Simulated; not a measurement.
# Zr2Cs4Br11Cl, a composed functional: a self-consistent calculation at fixed positions

Program: an electronic-structure code (development build), plane waves with its own PAW datasets. The cell is a crystal's, with a point defect. It was generated, and needn't be a real material.

## Input

Lengths are in Å, energies in eV and positions fractional. Keys for the starting density, mixing and convergence are left out.

```yaml
crystal:
  lattice:
    - [-5.340787, -0.002115, 5.361084]
    - [5.483951, -0.157292, 5.504249]
    - [-0.155178, 10.921387, -0.159407]
  atoms:
    - { symbol: Zr, position: [0.004824, 0.001962, 0.995821] }
    - { symbol: Zr, position: [0.492585, 0.50262, 0.497646] }
    - { symbol: Cs, position: [0.010276, 0.4942, 0.252337] }
    - { symbol: Cs, position: [0.498147, 0.006083, 0.750285] }
    - { symbol: Cs, position: [0.000739, 0.50993, 0.759072] }
    - { symbol: Cs, position: [0.505575, 0.999377, 0.248265] }
    - { symbol: Br, position: [0.258862, 0.736622, 0.504451] }
    - { symbol: Br, position: [0.775333, 0.238798, 0.996041] }
    - { symbol: Br, position: [0.005918, 0.993664, 0.234864] }
    - { symbol: Br, position: [0.495332, 0.506976, 0.740275] }
    - { symbol: Br, position: [0.242318, 0.762222, 0.002973] }
    - { symbol: Br, position: [0.738502, 0.261667, 0.496137] }
    - { symbol: Br, position: [0.003318, 0.99943, 0.7689] }
    - { symbol: Br, position: [0.501551, 0.501399, 0.270652] }
    - { symbol: Cl, position: [0.234926, 0.236109, 0.996777] }
    - { symbol: Br, position: [0.731454, 0.726445, 0.500897] }
    - { symbol: Br, position: [0.260578, 0.272298, 0.502767] }
    - { symbol: Br, position: [0.77154, 0.761335, 0.99676] }
kpoints:
  mp_grid: { grid: [3, 3, 2], shift: [0.5, 0.5, 0.5] }
magnetization:
  spin_polarized: false
scf:
  occupations: { method: fermi_dirac }
  lower_state_search: "off"
hamiltonian:
  pseudopotentials: { kind: paw }
  xc: { exchange: r2scan, correlation: pbesol }
basis:
  ecutwfc: 500
```

## Result

- Free energy: -63100.1720 eV per cell, -3505.5651 eV per atom (its zero depends on the PAW datasets)
- Energy extrapolated to zero smearing: -63100.1720 eV per cell
- Valence electrons: 144
- k-points at the start of the run: 9
- Spin: not polarised

Electrons near each atom are the smooth valence density's integral over a sphere (radii in Å: Zr 1.40, Cs 1.40, Br 1.40, Cl 1.28). The spheres may overlap, only waves up to 11 Å⁻¹ are summed, and the values aren't ionic charges.

| Atom | Electrons |
|---|---|
| Zr 1 | 9.97 |
| Zr 2 | 10.03 |
| Cs 3 | 6.68 |
| Cs 4 | 6.68 |
| Cs 5 | 6.69 |
| Cs 6 | 6.68 |
| Br 7 | 6.20 |
| Br 8 | 6.20 |
| Br 9 | 6.18 |
| Br 10 | 6.17 |
| Br 11 | 6.19 |
| Br 12 | 6.17 |
| Br 13 | 6.22 |
| Br 14 | 6.23 |
| Cl 15 | 6.26 |
| Br 16 | 6.21 |
| Br 17 | 6.21 |
| Br 18 | 6.19 |

Long-wave Fourier components of the smooth valence density, as its integral over the cell times exp(-iG·r), in electrons:

| h k l | d, Å | Re | Im |
|---|---|---|---|
| 0 0 1 | 10.915 | 0.69 | 0.65 |
| 0 1 0 | 7.765 | -0.87 | 0.37 |
| 1 0 0 | 7.567 | 0.77 | -1.93 |
| 0 1 -1 | 6.452 | 26.5 | -0.73 |
| 1 0 -1 | 6.220 | 26.0 | -0.56 |
| 1 0 1 | 6.218 | 26.3 | 0.03 |
| 0 1 1 | 6.209 | 25.4 | -0.19 |
| 0 0 2 | 5.457 | 16.3 | 2.76 |
| 1 1 0 | 5.430 | 15.6 | -0.14 |
| 1 -1 0 | 5.409 | 16.0 | 0.91 |
| 1 1 -1 | 4.918 | -0.63 | -0.83 |
| 1 -1 1 | 4.902 | 1.00 | -0.35 |
| 1 1 1 | 4.807 | -0.85 | -1.11 |
| 1 -1 -1 | 4.794 | -0.35 | -1.14 |

This state isn't known to be the ground state.
